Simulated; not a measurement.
# TiN2C2S2, r2SCAN: a self-consistent calculation at fixed positions

Program: an electronic-structure code (development build), plane waves with its own PAW datasets. The cell is a known structure type with other elements put in, at an estimated volume. It was generated, and needn't be a real material.

## Input

Lengths are in Å, energies in eV and positions fractional. Keys for the starting density, mixing and convergence are left out.

```yaml
crystal:
  lattice:
    - [0.0, 3.66040016, 0.0]
    - [5.31377438, -1.83020008, 0.0]
    - [1.87530142, 0.0, -5.94443773]
  atoms:
    - { symbol: Ti, position: [0.0, 0.0, 0.0] }
    - { symbol: "N", position: [0.8675, 0.735, 0.8301] }
    - { symbol: "N", position: [0.1325, 0.265, 0.1699] }
    - { symbol: C, position: [0.7633, 0.5266, 0.7914] }
    - { symbol: C, position: [0.2367, 0.4734, 0.2086] }
    - { symbol: S, position: [0.6222, 0.2444, 0.7457] }
    - { symbol: S, position: [0.3778, 0.7556, 0.2543] }
kpoints:
  mp_grid: { grid: [5, 4, 3], shift: [0.0, 0.0, 0.5] }
magnetization:
  spin_polarized: true
scf:
  occupations: { method: fermi_dirac }
hamiltonian:
  pseudopotentials: { kind: paw }
  xc: r2scan
basis:
  ecutwfc: 500
```

## Result

- Free energy: -5590.1161 eV per cell, -798.5880 eV per atom (its zero depends on the PAW datasets)
- Energy extrapolated to zero smearing: -5590.0852 eV per cell
- Valence electrons: 42
- k-points at the start of the run: 31
- Spin: collinear
- Total spin moment of the cell: about 1.9 μB

Electrons near each atom are the smooth valence density's integral over a sphere (radii in Å: Ti 1.40, N 1.02, C 1.06, S 1.32). The spheres may overlap, only waves up to 11 Å⁻¹ are summed, and the values aren't ionic charges. The spin moments are the program's own, from other spheres that don't overlap.

| Atom | Electrons | Spin moment, μB |
|---|---|---|
| Ti 1 | 11.26 | 0.94 |
| N 2 | 5.34 | -0.04 |
| N 3 | 5.34 | -0.04 |
| C 4 | 4.78 | 0.07 |
| C 5 | 4.78 | 0.07 |
| S 6 | 5.83 | 0.00 |
| S 7 | 5.83 | 0.00 |

Long-wave Fourier components of the smooth valence density, as its integral over the cell times exp(-iG·r), in electrons:

| h k l | d, Å | Re | Im |
|---|---|---|---|
| 0 0 1 | 5.944 | 16.1 | 0.00 |
| 0 1 0 | 5.068 | 2.95 | 0.00 |
| 0 1 1 | 4.600 | 7.34 | 0.00 |
| 1 0 0 | 3.443 | 8.99 | 0.00 |
| 1 -1 0 | 3.443 | 8.99 | 0.00 |
| 0 1 -1 | 3.386 | 7.40 | 0.00 |
| 1 0 1 | 3.121 | -2.77 | 0.00 |
| 1 -1 -1 | 3.121 | -2.78 | 0.00 |
| 0 1 2 | 2.986 | 4.92 | 0.00 |
| 0 0 2 | 2.972 | -5.04 | 0.00 |
| 1 0 -1 | 2.855 | 20.8 | 0.00 |
| 1 -1 1 | 2.855 | 20.8 | 0.00 |
| 0 2 1 | 2.634 | 7.16 | 0.00 |
| 0 2 0 | 2.534 | 0.07 | 0.00 |

This state isn't known to be the ground state.
